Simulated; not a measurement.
# S6La2Mn, a composed functional +U: a self-consistent calculation at fixed positions

Program: an electronic-structure code (development build), plane waves with its own PAW datasets. The cell is a known structure type with other elements put in, at an estimated volume. It was generated, and needn't be a real material.

## Input

Lengths are in Å, energies in eV and positions fractional. Keys for the starting density, mixing and convergence are left out.

```yaml
crystal:
  lattice:
    - [0.0, 4.77571287, 0.0]
    - [4.77571287, 0.0, 0.0]
    - [2.38785643, 2.38785643, -9.3376929]
  atoms:
    - { symbol: S, position: [0.31, 0.31, 0.88] }
    - { symbol: S, position: [0.69, 0.19, 0.12] }
    - { symbol: S, position: [0.81, 0.81, 0.88] }
    - { symbol: S, position: [0.19, 0.69, 0.12] }
    - { symbol: S, position: [0.75, 0.25, 0.5] }
    - { symbol: S, position: [0.25, 0.75, 0.5] }
    - { symbol: La, position: [0.174, 0.174, 0.652] }
    - { symbol: La, position: [0.826, 0.826, 0.348] }
    - { symbol: Mn, position: [0.5, 0.5, 0.0] }
kpoints:
  mp_grid: { grid: [4, 4, 2], shift: [0.5, 0.5, 0.0] }
magnetization:
  spin_polarized: false
scf:
  occupations: { method: fermi_dirac, width: 0.0106 }
  lower_state_search: "off"
hamiltonian:
  pseudopotentials: { kind: paw }
  xc: { exchange: r2scan, correlation: pbesol }
  hubbard:
    projectors: all-electron-ortho-atomic
    sites: [{ species: Mn, l: d, u_eff: 3.63 }]
basis:
  ecutwfc: 500
```

## Result

- Free energy: -21915.5272 eV per cell, -2435.0586 eV per atom (its zero depends on the PAW datasets)
- Energy extrapolated to zero smearing: -21915.5272 eV per cell
- Valence electrons: 73
- k-points at the start of the run: 12
- Spin: not polarised

Electrons near each atom are the smooth valence density's integral over a sphere (radii in Å: S 1.32, La 1.40, Mn 1.40). The spheres may overlap, only waves up to 11 Å⁻¹ are summed, and the values aren't ionic charges.

| Atom | Electrons |
|---|---|
| S 1 | 5.46 |
| S 2 | 5.46 |
| S 3 | 5.46 |
| S 4 | 5.46 |
| S 5 | 5.54 |
| S 6 | 5.54 |
| La 7 | 8.25 |
| La 8 | 8.25 |
| Mn 9 | 15.81 |

Eigenvalues of the Hubbard occupation matrices (for one spin):

- Mn 9 3d: 0.47 0.51 0.51 0.67 0.73

Long-wave Fourier components of the smooth valence density, as its integral over the cell times exp(-iG·r), in electrons:

| h k l | d, Å | Re | Im |
|---|---|---|---|
| 0 0 1 | 9.338 | 8.12 | 0.00 |
| 0 0 2 | 4.669 | 18.1 | 0.00 |
| 0 1 0 | 4.627 | -6.38 | 0.00 |
| 0 1 1 | 4.627 | -6.38 | 0.00 |
| 1 0 0 | 4.627 | -6.38 | 0.00 |
| 1 0 1 | 4.627 | -6.38 | 0.00 |
| 0 1 2 | 3.789 | -22.6 | 0.00 |
| 0 1 -1 | 3.789 | -22.6 | 0.00 |
| 1 0 2 | 3.789 | -22.6 | 0.00 |
| 1 0 -1 | 3.789 | -22.6 | 0.00 |
| 1 1 1 | 3.377 | 14.0 | 0.00 |
| 1 -1 0 | 3.377 | 14.0 | 0.00 |
| 1 -1 1 | 3.176 | 11.6 | 8.04 |
| 1 -1 -1 | 3.176 | 11.6 | -8.04 |

This state isn't known to be the ground state.
